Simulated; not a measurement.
# SeCr, a composed functional: a self-consistent calculation at fixed positions

Program: an electronic-structure code (development build), plane waves with its own PAW datasets. The cell is a known structure type with other elements put in, then strained and with its atoms displaced. It was generated, and needn't be a real material.

## Input

Lengths are in Å, energies in eV and positions fractional. Keys for the starting density, mixing and convergence are left out.

```yaml
crystal:
  lattice:
    - [0.06151, 2.569621, 2.613142]
    - [2.648318, -0.036091, 2.710743]
    - [2.580514, 2.599418, 0.031713]
  atoms:
    - { symbol: Se, position: [0.491074, 0.510033, 0.505517] }
    - { symbol: Cr, position: [0.984836, 0.000131, 0.002463], spin: 3.0 }
kpoints:
  mp_grid: { grid: [6, 6, 6], shift: [0, 0, 0] }
magnetization:
  spin_polarized: true
scf:
  occupations: { method: gaussian, width: 0.2517 }
hamiltonian:
  pseudopotentials: { kind: paw }
  xc: { preset: r2scan0, exx: 0.323 }
basis:
  ecutwfc: 500
```

## Result

- Free energy: -8859.6374 eV per cell, -4429.8187 eV per atom (its zero depends on the PAW datasets)
- Energy extrapolated to zero smearing: -8859.6364 eV per cell
- Valence electrons: 30
- k-points at the start of the run: 112
- Spin: collinear
- Total spin moment of the cell: about 4.0 μB

Electrons near each atom are the smooth valence density's integral over a sphere (radii in Å: Se 1.40, Cr 1.40). The spheres may overlap, only waves up to 11 Å⁻¹ are summed, and the values aren't ionic charges. The spin moments are the program's own, from other spheres that don't overlap.

| Atom | Electrons | Spin moment, μB |
|---|---|---|
| Se 1 | 15.37 | -0.06 |
| Cr 2 | 13.12 | 3.64 |

Long-wave Fourier components of the smooth valence density, as the integral over the cell of the density times exp(-iG·r), in electrons:

| h k l | d, Å | Re | Im |
|---|---|---|---|
| 0 1 0 | 3.091 | -1.58 | 0.70 |
| 1 1 1 | 3.035 | -1.60 | 1.22 |
| 0 0 1 | 2.986 | -1.54 | 0.24 |
| 1 0 0 | 2.942 | -1.55 | 0.28 |
| 1 1 0 | 2.643 | 18.5 | 0.74 |
| 1 0 1 | 2.602 | 18.3 | 0.89 |
| 0 1 1 | 2.581 | 18.3 | -1.09 |
| 1 2 1 | 1.894 | 13.6 | -0.27 |
| 0 1 -1 | 1.878 | 13.5 | -0.12 |
| 1 -1 0 | 1.834 | 13.2 | 1.43 |
| 2 1 1 | 1.831 | 13.0 | 1.15 |
| 1 1 2 | 1.831 | 13.2 | -0.15 |
| 1 0 -1 | 1.803 | 12.9 | 1.29 |
| 1 2 0 | 1.622 | -1.03 | 0.91 |

This state isn't known to be the ground state.
